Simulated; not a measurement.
# GeBr2, a composed functional: a self-consistent calculation at fixed positions

Program: an electronic-structure code (development build), plane waves with its own PAW datasets. The cell is a known structure type with other elements put in, at an estimated volume, with no exact symmetry. It was generated, and needn't be a real material.

## Input

Lengths are in Å, energies in eV and positions fractional. Keys for the starting density, mixing and convergence are left out.

```yaml
crystal:
  lattice:
    - [3.88538542, 0.0909576, -0.04906555]
    - [-1.86392054, 3.31552159, 0.111661]
    - [-0.08061593, 0.16530236, 6.07257675]
  atoms:
    - { symbol: Ge, position: [0.051958, 0.959917, 0.995356] }
    - { symbol: Br, position: [0.265134, 0.647123, 0.214255] }
    - { symbol: Br, position: [0.625468, 0.399961, 0.789953] }
kpoints:
  mp_grid: { grid: [5, 5, 3], shift: [0.0, 0.5, 0.0] }
magnetization:
  spin_polarized: false
scf:
  occupations: { method: fermi_dirac }
  lower_state_search: "off"
hamiltonian:
  pseudopotentials: { kind: paw }
  xc: { exchange: { slater: 0.83, pbe: 0.17 }, correlation: lyp }
basis:
  ecutwfc: 420
```

## Result

- Free energy: -9551.5814 eV per cell, -3183.8605 eV per atom (its zero depends on the PAW datasets)
- Energy extrapolated to zero smearing: -9551.5805 eV per cell
- Valence electrons: 28
- k-points at the start of the run: 38
- Spin: not polarised

Electrons near each atom are the smooth valence density's integral over a sphere (radii in Å: Ge 1.40, Br 1.40). The spheres may overlap, only waves up to 11 Å⁻¹ are summed, and the values aren't ionic charges.

| Atom | Electrons |
|---|---|
| Ge 1 | 13.27 |
| Br 2 | 6.28 |
| Br 3 | 6.21 |

Long-wave Fourier components of the smooth valence density, as its integral over the cell times exp(-iG·r), in electrons:

| h k l | d, Å | Re | Im |
|---|---|---|---|
| 0 0 1 | 6.065 | 15.1 | 0.34 |
| 1 0 0 | 3.431 | 6.95 | -4.23 |
| 0 1 0 | 3.354 | 5.09 | 3.21 |
| 1 -1 0 | 3.292 | 6.49 | -6.43 |
| 0 0 2 | 3.032 | 4.61 | 0.69 |
| 0 1 1 | 3.005 | 12.2 | 2.12 |
| 1 0 1 | 2.990 | 3.99 | -4.61 |
| 1 0 -1 | 2.983 | 13.1 | -1.73 |
| 1 -1 -1 | 2.956 | 3.14 | -8.06 |
| 0 1 -1 | 2.870 | 4.75 | 2.66 |
| 1 -1 1 | 2.834 | 11.7 | -2.74 |
| 0 1 2 | 2.312 | 10.7 | 1.98 |
| 1 -1 -2 | 2.288 | 6.18 | -5.05 |
| 1 0 2 | 2.276 | 7.63 | -2.17 |

This state isn't known to be the ground state.
